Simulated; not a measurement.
# CaMg2Ga2, LDA: a self-consistent calculation at fixed positions

Program: an electronic-structure code (development build), plane waves with its own PAW datasets. The cell is a known structure type with other elements put in, at an estimated volume. It was generated, and needn't be a real material.

## Input

Lengths are in Å, energies in eV and positions fractional. Keys for the starting density, mixing and convergence are left out.

```yaml
crystal:
  lattice:
    - [4.327502, 0.0, 0.0]
    - [-2.163751, 3.747728, 0.0]
    - [0.0, 0.0, 7.039155]
  atoms:
    - { symbol: Ca, position: [0.0, 0.0, 0.0] }
    - { symbol: Mg, position: [0.3333, 0.6667, 0.6315] }
    - { symbol: Mg, position: [0.6667, 0.3333, 0.3685] }
    - { symbol: Ga, position: [0.3333, 0.6667, 0.246] }
    - { symbol: Ga, position: [0.6667, 0.3333, 0.754] }
kpoints:
  mp_grid: { grid: [5, 5, 3], shift: [0.0, 0.0, 0.0] }
magnetization:
  spin_polarized: false
scf:
  occupations: { method: tetrahedron }
  lower_state_search: "off"
hamiltonian:
  pseudopotentials: { kind: paw }
  xc: lda
basis:
  ecutwfc: 420
```

## Result

- Free energy: -12990.1965 eV per cell, -2598.0393 eV per atom (its zero depends on the PAW datasets)
- Valence electrons: 56
- k-points at the start of the run: 24
- Spin: not polarised

Electrons near each atom are the smooth valence density's integral over a sphere (radii in Å: Ca 1.40, Mg 1.40, Ga 1.40). The spheres may overlap, only waves up to 11 Å⁻¹ are summed, and the values aren't ionic charges.

| Atom | Electrons |
|---|---|
| Ca 1 | 8.46 |
| Mg 2 | 9.09 |
| Mg 3 | 9.09 |
| Ga 4 | 12.09 |
| Ga 5 | 12.09 |

Long-wave Fourier components of the smooth valence density, as its integral over the cell times exp(-iG·r), in electrons:

| h k l | d, Å | Re | Im |
|---|---|---|---|
| 0 0 1 | 7.039 | -3.13 | 0.00 |
| 0 1 0 | 3.748 | -11.3 | 0.00 |
| 1 0 0 | 3.748 | -11.3 | 0.00 |
| 1 -1 0 | 3.748 | -11.4 | 0.00 |
| 0 0 2 | 3.520 | -14.6 | 0.00 |
| 0 1 1 | 3.308 | 17.9 | 0.00 |
| 0 1 -1 | 3.308 | 3.61 | 0.00 |
| 1 0 1 | 3.308 | 3.61 | 0.00 |
| 1 0 -1 | 3.308 | 17.9 | 0.00 |
| 1 -1 1 | 3.308 | 17.9 | 0.00 |
| 1 -1 -1 | 3.308 | 3.62 | 0.00 |
| 0 1 2 | 2.566 | 25.7 | 0.00 |
| 0 1 -2 | 2.566 | 1.59 | 0.00 |
| 1 0 2 | 2.566 | 1.59 | 0.00 |

This state isn't known to be the ground state.
